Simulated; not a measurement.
# Fe4Si2O8, PBE: a self-consistent calculation at fixed positions

Program: an electronic-structure code (development build), plane waves with its own PAW datasets. The cell matches entry 9005823 of the Crystallography Open Database, at 0.970 times its volume per atom.

## Input

Lengths are in Å, energies in eV and positions fractional. Keys for the starting density, mixing and convergence are left out.

```yaml
crystal:
  lattice:
    - [0.0, 4.08385572, 4.08385572]
    - [4.08385572, 0.0, 4.08385572]
    - [4.08385572, 4.08385572, 0.0]
  atoms:
    - { symbol: Fe, position: [0.625, 0.625, 0.625], spin: 4.0 }
    - { symbol: Fe, position: [0.125, 0.625, 0.625], spin: -4.0 }
    - { symbol: Fe, position: [0.625, 0.625, 0.125], spin: 4.0 }
    - { symbol: Fe, position: [0.625, 0.125, 0.625], spin: -4.0 }
    - { symbol: Si, position: [0.0, 0.0, 0.0] }
    - { symbol: Si, position: [0.25, 0.25, 0.25] }
    - { symbol: O, position: [0.3658, 0.3658, 0.3658] }
    - { symbol: O, position: [0.3474, 0.8842, 0.8842] }
    - { symbol: O, position: [0.3658, 0.3658, 0.9026] }
    - { symbol: O, position: [0.8842, 0.3474, 0.8842] }
    - { symbol: O, position: [0.9026, 0.3658, 0.3658] }
    - { symbol: O, position: [0.8842, 0.8842, 0.8842] }
    - { symbol: O, position: [0.3658, 0.9026, 0.3658] }
    - { symbol: O, position: [0.8842, 0.8842, 0.3474] }
kpoints:
  mp_grid: { grid: [4, 4, 4], shift: [0.0, 0.0, 0.0] }
magnetization:
  spin_polarized: true
scf:
  occupations: { method: cold, width: 0.0497 }
hamiltonian:
  pseudopotentials: { kind: paw }
  xc: pbe
basis:
  ecutwfc: 420
```

## Result

- Free energy: -23736.6442 eV per cell, -1695.4746 eV per atom (its zero depends on the PAW datasets)
- Energy extrapolated to zero smearing: -23736.6432 eV per cell
- Valence electrons: 120
- k-points at the start of the run: 18
- Spin: collinear
- Total spin moment of the cell: about -16.0 μB

Electrons near each atom are the smooth valence density's integral over a sphere (radii in Å: Fe 1.40, Si 1.40, O 0.95). The spheres may overlap, only waves up to 11 Å⁻¹ are summed, and the values aren't ionic charges. The spin moments are the program's own, from other spheres that don't overlap.

| Atom | Electrons | Spin moment, μB |
|---|---|---|
| Fe 1 | 15.58 | -3.41 |
| Fe 2 | 15.58 | -3.41 |
| Fe 3 | 15.58 | -3.41 |
| Fe 4 | 15.58 | -3.41 |
| Si 5 | 7.07 | -0.01 |
| Si 6 | 7.07 | -0.01 |
| O 7 | 5.86 | -0.14 |
| O 8 | 5.86 | -0.14 |
| O 9 | 5.86 | -0.14 |
| O 10 | 5.86 | -0.14 |
| O 11 | 5.86 | -0.14 |
| O 12 | 5.86 | -0.14 |
| O 13 | 5.86 | -0.14 |
| O 14 | 5.86 | -0.14 |

Long-wave Fourier components of the smooth valence density, as its integral over the cell times exp(-iG·r), in electrons:

| h k l | d, Å | Re | Im |
|---|---|---|---|
| 0 0 1 | 4.716 | -14.4 | 14.4 |
| 0 1 0 | 4.716 | -14.4 | 14.4 |
| 1 0 0 | 4.716 | -14.4 | 14.4 |
| 1 1 1 | 4.716 | -14.4 | -14.4 |
| 0 1 -1 | 2.888 | 2.10 | 0.00 |
| 1 0 -1 | 2.888 | 2.10 | 0.00 |
| 1 1 2 | 2.888 | 2.10 | 0.00 |
| 1 2 1 | 2.888 | 2.10 | 0.00 |
| 1 -1 0 | 2.888 | 2.10 | 0.00 |
| 2 1 1 | 2.888 | 2.10 | 0.00 |
| 0 1 2 | 2.463 | 15.3 | 15.3 |
| 0 2 1 | 2.463 | 15.3 | 15.3 |
| 1 0 2 | 2.463 | 15.3 | 15.3 |
| 1 1 -1 | 2.463 | 15.3 | -15.3 |

This state isn't known to be the ground state.
